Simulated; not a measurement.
# PdCl4TlHg, r2SCAN: a self-consistent calculation at fixed positions

Program: an electronic-structure code (development build), plane waves with its own PAW datasets. The cell is a crystal's, with a point defect. It was generated, and needn't be a real material.

## Input

Lengths are in Å, energies in eV and positions fractional. Keys for the starting density, mixing and convergence are left out.

```yaml
crystal:
  lattice:
    - [7.046695, 0.020524, 0.00745]
    - [0.020524, 7.23785, -0.138427]
    - [0.004454, -0.082751, 4.453999]
  atoms:
    - { symbol: Pd, position: [0.004429, 0.992531, 0.006868] }
    - { symbol: Cl, position: [0.212345, 0.215764, 0.007621] }
    - { symbol: Cl, position: [0.778495, 0.224182, 0.001039] }
    - { symbol: Cl, position: [0.760664, 0.778498, 0.978222] }
    - { symbol: Cl, position: [0.220026, 0.782779, 0.999846] }
    - { symbol: Tl, position: [0.991623, 0.493944, 0.499484] }
    - { symbol: Hg, position: [0.507586, 0.999465, 0.500675] }
kpoints:
  mp_grid: { grid: [3, 3, 4], shift: [0.5, 0.0, 0.5] }
magnetization:
  spin_polarized: false
scf:
  occupations: { method: fermi_dirac, width: 0.0269 }
  lower_state_search: "off"
hamiltonian:
  pseudopotentials: { kind: paw }
  xc: r2scan
total_charge: 1
basis:
  ecutwfc: 500
```

## Result

- Free energy: -36613.6653 eV per cell, -5230.5236 eV per atom (its zero depends on the PAW datasets)
- Energy extrapolated to zero smearing: -36613.6651 eV per cell
- Valence electrons: 78
- k-points at the start of the run: 18
- Spin: not polarised

Electrons near each atom are the smooth valence density's integral over a sphere (radii in Å: Pd 1.40, Cl 1.28, Tl 1.40, Hg 1.40). The spheres may overlap, only waves up to 11 Å⁻¹ are summed, and the values aren't ionic charges.

| Atom | Electrons |
|---|---|
| Pd 1 | 17.57 |
| Cl 2 | 6.21 |
| Cl 3 | 6.15 |
| Cl 4 | 6.13 |
| Cl 5 | 6.24 |
| Tl 6 | 11.05 |
| Hg 7 | 18.13 |

Long-wave Fourier components of the smooth valence density, as its integral over the cell times exp(-iG·r), in electrons:

| h k l | d, Å | Re | Im |
|---|---|---|---|
| 0 1 0 | 7.234 | 27.9 | 0.39 |
| 1 0 0 | 7.047 | 13.7 | 1.17 |
| 1 1 0 | 5.062 | -10.6 | -1.14 |
| 1 -1 0 | 5.033 | -10.7 | 0.01 |
| 0 0 1 | 4.452 | 9.68 | -0.16 |
| 0 1 -1 | 3.857 | 11.7 | 1.27 |
| 1 0 1 | 3.767 | 21.6 | -2.06 |
| 1 0 -1 | 3.760 | 23.1 | -0.72 |
| 0 1 1 | 3.729 | 9.73 | 0.42 |
| 0 2 0 | 3.617 | 19.3 | 2.01 |
| 2 0 0 | 3.523 | 19.0 | -2.66 |
| 1 1 -1 | 3.385 | 34.6 | 0.36 |
| 1 -1 1 | 3.381 | 34.1 | -1.40 |
| 1 1 1 | 3.303 | 33.5 | -1.51 |

This state isn't known to be the ground state.
